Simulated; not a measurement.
# K2As2Sn2, r2SCAN: a self-consistent calculation at fixed positions

Program: an electronic-structure code (development build), plane waves with its own PAW datasets. The cell is strained, with displaced atoms. It was generated, and needn't be a real material.

## Input

Lengths are in Å, energies in eV and positions fractional. Keys for the starting density, mixing and convergence are left out.

```yaml
crystal:
  lattice:
    - [4.122023, -0.080025, -0.05517]
    - [-2.130316, 3.65908, 0.054787]
    - [-0.172709, 0.09833, 13.487767]
  atoms:
    - { symbol: K, position: [0.386208, 0.593792, 0.99292] }
    - { symbol: K, position: [0.643418, 0.326215, 0.494782] }
    - { symbol: As, position: [0.319081, 0.653634, 0.689324] }
    - { symbol: As, position: [0.672882, 0.284519, 0.17093] }
    - { symbol: Sn, position: [0.997314, 0.991128, 0.294912] }
    - { symbol: Sn, position: [0.9623, 0.934013, 0.791284] }
kpoints:
  mp_grid: { grid: [5, 5, 2], shift: [0.0, 0.5, 0.0] }
magnetization:
  spin_polarized: false
scf:
  occupations: { method: fermi_dirac }
  lower_state_search: "off"
hamiltonian:
  pseudopotentials: { kind: paw }
  xc: r2scan
basis:
  ecutwfc: 500
```

## Result

- Free energy: -24893.6053 eV per cell, -4148.9342 eV per atom (its zero depends on the PAW datasets)
- Energy extrapolated to zero smearing: -24893.6038 eV per cell
- Valence electrons: 76
- k-points at the start of the run: 26
- Spin: not polarised

Electrons near each atom are the smooth valence density's integral over a sphere (radii in Å: K 1.40, As 1.40, Sn 1.40). The spheres may overlap, only waves up to 11 Å⁻¹ are summed, and the values aren't ionic charges.

| Atom | Electrons |
|---|---|
| K 1 | 7.84 |
| K 2 | 7.83 |
| As 3 | 14.02 |
| As 4 | 13.89 |
| Sn 5 | 12.10 |
| Sn 6 | 12.20 |

Long-wave Fourier components of the smooth valence density, as the integral over the cell of the density times exp(-iG·r), in electrons:

| h k l | d, Å | Re | Im |
|---|---|---|---|
| 0 0 1 | 13.483 | 1.25 | 0.90 |
| 0 0 2 | 6.742 | -23.3 | -7.20 |
| 0 0 3 | 4.494 | -0.62 | -4.36 |
| 1 -1 0 | 3.640 | 3.56 | 0.71 |
| 0 1 0 | 3.617 | 1.68 | 0.70 |
| 1 -1 -1 | 3.541 | 16.2 | 1.11 |
| 1 0 0 | 3.522 | 0.55 | 2.74 |
| 0 1 1 | 3.506 | -22.7 | -4.05 |
| 1 -1 1 | 3.488 | -12.7 | 5.70 |
| 0 1 -1 | 3.481 | 20.0 | 5.04 |
| 1 0 -1 | 3.420 | -17.9 | 0.78 |
| 1 0 1 | 3.395 | 14.4 | 0.70 |
| 0 0 4 | 3.371 | 15.0 | 6.67 |
| 1 -1 -2 | 3.243 | -8.60 | -20.5 |

This state isn't known to be the ground state.
